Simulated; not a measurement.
# Cd2Sb2Ca, r2SCAN: a self-consistent calculation at fixed positions

Program: an electronic-structure code (development build), plane waves with its own PAW datasets. The cell is strained, with displaced atoms. It was generated, and needn't be a real material.

## Input

Lengths are in Å, energies in eV and positions fractional. Keys for the starting density, mixing and convergence are left out.

```yaml
crystal:
  lattice:
    - [2.362584, 4.107317, 0.023021]
    - [-2.353222, 4.101911, 0.004462]
    - [0.030328, 0.025929, 7.711484]
  atoms:
    - { symbol: Cd, position: [0.322711, 0.327149, 0.627273] }
    - { symbol: Cd, position: [0.678246, 0.631008, 0.372156] }
    - { symbol: Sb, position: [0.354861, 0.329333, 0.223722] }
    - { symbol: Sb, position: [0.677568, 0.665199, 0.757605] }
    - { symbol: Ca, position: [0.997502, 0.976947, 0.003789] }
kpoints:
  mp_grid: { grid: [5, 5, 3], shift: [0.0, 0.5, 0.5] }
magnetization:
  spin_polarized: false
scf:
  occupations: { method: fermi_dirac }
  lower_state_search: "off"
hamiltonian:
  pseudopotentials: { kind: paw }
  xc: r2scan
basis:
  ecutwfc: 500
```

## Result

- Free energy: -31359.1312 eV per cell, -6271.8262 eV per atom (its zero depends on the PAW datasets)
- Energy extrapolated to zero smearing: -31359.1308 eV per cell
- Valence electrons: 80
- k-points at the start of the run: 38
- Spin: not polarised

Electrons near each atom are the smooth valence density's integral over a sphere (radii in Å: Cd 1.40, Sb 1.40, Ca 1.40). The spheres may overlap, only waves up to 11 Å⁻¹ are summed, and the values aren't ionic charges.

| Atom | Electrons |
|---|---|
| Cd 1 | 18.67 |
| Cd 2 | 18.66 |
| Sb 3 | 13.21 |
| Sb 4 | 13.21 |
| Ca 5 | 8.35 |

Long-wave Fourier components of the smooth valence density, as its integral over the cell times exp(-iG·r), in electrons:

| h k l | d, Å | Re | Im |
|---|---|---|---|
| 0 0 1 | 7.711 | -14.2 | -0.10 |
| 1 1 0 | 4.104 | -18.9 | 0.10 |
| 1 0 0 | 4.093 | -18.7 | 1.35 |
| 0 1 0 | 4.085 | -22.3 | -1.58 |
| 0 0 2 | 3.856 | -15.1 | -2.79 |
| 1 1 1 | 3.633 | 14.4 | -0.71 |
| 1 0 1 | 3.631 | 16.4 | 0.72 |
| 0 1 -1 | 3.615 | 17.4 | -0.33 |
| 1 1 -1 | 3.613 | 16.1 | 7.57 |
| 0 1 1 | 3.605 | 16.9 | 3.28 |
| 1 0 -1 | 3.600 | 12.0 | -2.27 |
| 1 0 2 | 2.821 | -11.8 | -0.10 |
| 1 1 2 | 2.820 | 39.0 | 3.97 |
| 0 1 -2 | 2.809 | 37.5 | 2.63 |

This state isn't known to be the ground state.
